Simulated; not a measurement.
# S5Be2Rb, a composed functional: a self-consistent calculation at fixed positions

Program: an electronic-structure code (development build), plane waves with its own PAW datasets. The cell is a known structure type with other elements put in, at an estimated volume, with no exact symmetry. It was generated, and needn't be a real material.

## Input

Lengths are in Å, energies in eV and positions fractional. Keys for the starting density, mixing and convergence are left out.

```yaml
crystal:
  lattice:
    - [4.49335, 2.652997, 0.0]
    - [4.53503, -2.652997, 0.0]
    - [0.120842, -0.038931, -6.922855]
  atoms:
    - { symbol: S, position: [0.323, 0.315, 0.2] }
    - { symbol: S, position: [0.584, 0.916, 0.475] }
    - { symbol: Be, position: [0.695, 0.605, 0.587] }
    - { symbol: S, position: [0.661, 0.673, 0.825] }
    - { symbol: S, position: [0.034, 0.366, 0.533] }
    - { symbol: Be, position: [0.36, 0.26, 0.437] }
    - { symbol: S, position: [0.47, 0.48, 0.53] }
    - { symbol: Rb, position: [0.0, 0.0, 0.0] }
kpoints:
  mp_grid: { grid: [4, 4, 3], shift: [0.5, 0.5, 0.0] }
magnetization:
  spin_polarized: false
scf:
  occupations: { method: fermi_dirac, width: 0.0218 }
  lower_state_search: "off"
hamiltonian:
  pseudopotentials: { kind: paw }
  xc:
    exchange: { pbe: { weight: 1.0, kappa: 0.553, mu: 0.2153 } }
    correlation: lda
basis:
  ecutwfc: 420
```

## Result

- Free energy: -8058.8420 eV per cell, -1007.3552 eV per atom (its zero depends on the PAW datasets)
- Energy extrapolated to zero smearing: -8058.8311 eV per cell
- Valence electrons: 43
- k-points at the start of the run: 24
- Spin: not polarised

Electrons near each atom are the smooth valence density's integral over a sphere (radii in Å: S 1.32, Be 1.31, Rb 1.40). The spheres may overlap, only waves up to 11 Å⁻¹ are summed, and the values aren't ionic charges.

| Atom | Electrons |
|---|---|
| S 1 | 5.44 |
| S 2 | 5.81 |
| Be 3 | 5.70 |
| S 4 | 5.43 |
| S 5 | 5.81 |
| Be 6 | 5.75 |
| S 7 | 5.77 |
| Rb 8 | 7.47 |

Long-wave Fourier components of the smooth valence density, as its integral over the cell times exp(-iG·r), in electrons:

| h k l | d, Å | Re | Im |
|---|---|---|---|
| 0 0 1 | 6.923 | -6.55 | 1.13 |
| 0 1 0 | 4.590 | -1.97 | -2.17 |
| 1 0 0 | 4.559 | -2.89 | 0.43 |
| 1 1 0 | 4.513 | -3.69 | -1.92 |
| 0 1 1 | 3.850 | 1.79 | -0.05 |
| 1 0 1 | 3.814 | 1.84 | 0.36 |
| 1 1 1 | 3.811 | 14.4 | 1.95 |
| 0 1 -1 | 3.801 | 13.6 | 4.34 |
| 1 0 -1 | 3.800 | 14.1 | -0.53 |
| 1 1 -1 | 3.751 | 1.28 | -0.74 |
| 0 0 2 | 3.461 | 10.7 | -0.95 |
| 0 1 2 | 2.782 | 0.07 | 1.66 |
| 1 1 2 | 2.770 | 4.66 | -1.77 |
| 1 0 2 | 2.762 | 0.41 | -0.49 |

This state isn't known to be the ground state.
